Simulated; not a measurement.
# Pb2Li6, PBE: a self-consistent calculation at fixed positions

Program: an electronic-structure code (development build), plane waves with its own PAW datasets. The cell is strained, with displaced atoms. It was generated, and needn't be a real material.

## Input

Lengths are in Å, energies in eV and positions fractional. Keys for the starting density, mixing and convergence are left out.

```yaml
crystal:
  lattice:
    - [-6.873061, 3.05799, 3.450169]
    - [3.357193, 0.036366, 3.255127]
    - [3.533776, 3.392699, -0.140217]
  atoms:
    - { symbol: Pb, position: [0.999602, 0.050599, 0.949159] }
    - { symbol: Pb, position: [0.504598, 0.481993, 0.524622] }
    - { symbol: Li, position: [0.274636, 0.750929, 0.760763] }
    - { symbol: Li, position: [0.74205, 0.248828, 0.201926] }
    - { symbol: Li, position: [0.115297, 0.373118, 0.379044] }
    - { symbol: Li, position: [0.655067, 0.860256, 0.907366] }
    - { symbol: Li, position: [0.380648, 0.123146, 0.130739] }
    - { symbol: Li, position: [0.88535, 0.657269, 0.608868] }
kpoints:
  mp_grid: { grid: [3, 5, 5], shift: [0.0, 0.0, 0.0] }
magnetization:
  spin_polarized: false
scf:
  occupations: { method: fermi_dirac }
  lower_state_search: "off"
hamiltonian:
  pseudopotentials: { kind: paw }
  xc: pbe
basis:
  ecutwfc: 420
```

## Result

- Free energy: -25043.3853 eV per cell, -3130.4232 eV per atom (its zero depends on the PAW datasets)
- Energy extrapolated to zero smearing: -25043.3483 eV per cell
- Valence electrons: 46
- k-points at the start of the run: 38
- Spin: not polarised

Electrons near each atom are the smooth valence density's integral over a sphere (radii in Å: Pb 1.40, Li 1.40). The spheres may overlap, only waves up to 11 Å⁻¹ are summed, and the values aren't ionic charges.

| Atom | Electrons |
|---|---|
| Pb 1 | 12.13 |
| Pb 2 | 12.10 |
| Li 3 | 2.51 |
| Li 4 | 2.56 |
| Li 5 | 2.67 |
| Li 6 | 2.73 |
| Li 7 | 2.67 |
| Li 8 | 2.71 |

Long-wave Fourier components of the smooth valence density, as its integral over the cell times exp(-iG·r), in electrons:

| h k l | d, Å | Re | Im |
|---|---|---|---|
| 1 0 0 | 7.645 | 0.02 | 0.81 |
| 1 -1 -1 | 4.109 | -0.22 | -0.36 |
| 0 0 1 | 4.105 | 0.46 | 4.16 |
| 1 0 -1 | 4.056 | 14.1 | -1.06 |
| 0 1 0 | 3.993 | -0.16 | -3.68 |
| 0 1 1 | 3.838 | 14.6 | -0.87 |
| 2 0 0 | 3.822 | 14.5 | 0.08 |
| 1 -1 0 | 3.787 | 14.5 | 1.77 |
| 2 -1 -1 | 3.434 | 13.0 | -0.58 |
| 1 1 0 | 3.335 | 12.2 | -1.46 |
| 1 0 1 | 3.295 | 11.9 | 2.09 |
| 2 0 -1 | 3.220 | -1.02 | -3.07 |
| 1 1 1 | 3.005 | 0.55 | 1.01 |
| 2 -1 0 | 3.002 | 0.06 | 4.63 |

This state isn't known to be the ground state.
